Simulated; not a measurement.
# Na2As2O7, r2SCAN: a self-consistent calculation at fixed positions

Program: an electronic-structure code (development build), plane waves with its own PAW datasets. The cell is a known structure type with other elements put in, then strained and with its atoms displaced. It was generated, and needn't be a real material.

## Input

Lengths are in Å, energies in eV and positions fractional. Keys for the starting density, mixing and convergence are left out.

```yaml
crystal:
  lattice:
    - [3.658934, 4.267648, -0.01191]
    - [3.619877, -4.234154, 0.006914]
    - [1.726773, 0.018317, -4.701954]
  atoms:
    - { symbol: Na, position: [0.312805, 0.642805, 0.491892] }
    - { symbol: Na, position: [0.668693, 0.332653, 0.486784] }
    - { symbol: As, position: [0.192407, 0.218494, 0.09593] }
    - { symbol: As, position: [0.789783, 0.75417, 0.865558] }
    - { symbol: O, position: [0.979798, 0.977054, 0.992712] }
    - { symbol: O, position: [0.380864, 0.374094, 0.797427] }
    - { symbol: O, position: [0.590763, 0.60334, 0.240813] }
    - { symbol: O, position: [0.361615, 0.01701, 0.306799] }
    - { symbol: O, position: [0.960334, 0.630278, 0.706302] }
    - { symbol: O, position: [0.583316, 0.961455, 0.72759] }
    - { symbol: O, position: [0.04683, 0.371147, 0.325447] }
kpoints:
  mp_grid: { grid: [4, 4, 4], shift: [0.0, 0.5, 0.5] }
magnetization:
  spin_polarized: false
scf:
  occupations: { method: fermi_dirac }
  lower_state_search: "off"
hamiltonian:
  pseudopotentials: { kind: paw }
  xc: r2scan
basis:
  ecutwfc: 500
```

## Result

- Free energy: -16676.0579 eV per cell, -1516.0053 eV per atom (its zero depends on the PAW datasets)
- Energy extrapolated to zero smearing: -16675.8768 eV per cell
- Valence electrons: 90
- k-points at the start of the run: 32
- Spin: not polarised

Electrons near each atom are the smooth valence density's integral over a sphere (radii in Å: Na 1.40, As 1.40, O 0.95). The spheres may overlap, only waves up to 11 Å⁻¹ are summed, and the values aren't ionic charges.

| Atom | Electrons |
|---|---|
| Na 1 | 9.35 |
| Na 2 | 9.13 |
| As 3 | 16.00 |
| As 4 | 16.39 |
| O 5 | 5.70 |
| O 6 | 5.89 |
| O 7 | 5.63 |
| O 8 | 5.48 |
| O 9 | 6.10 |
| O 10 | 5.47 |
| O 11 | 5.68 |

Long-wave Fourier components of the smooth valence density, as its integral over the cell times exp(-iG·r), in electrons:

| h k l | d, Å | Re | Im |
|---|---|---|---|
| 1 0 0 | 5.343 | -0.30 | -1.81 |
| 0 1 0 | 5.306 | -5.71 | 0.53 |
| 0 0 1 | 4.701 | 3.27 | 1.85 |
| 1 -1 0 | 4.251 | 19.4 | -1.04 |
| 1 0 1 | 4.133 | -3.24 | 0.42 |
| 0 1 1 | 4.100 | -2.91 | -0.16 |
| 1 1 0 | 3.415 | -15.1 | -0.89 |
| 1 1 1 | 3.372 | -41.3 | -6.92 |
| 1 -1 1 | 3.160 | 34.5 | 0.76 |
| 1 -1 -1 | 3.146 | 26.6 | -1.34 |
| 1 0 -1 | 3.131 | 26.7 | -0.28 |
| 0 1 -1 | 3.130 | 27.9 | -0.61 |
| 2 0 0 | 2.672 | -8.24 | -0.91 |
| 2 0 1 | 2.655 | -12.8 | 0.76 |

This state isn't known to be the ground state.
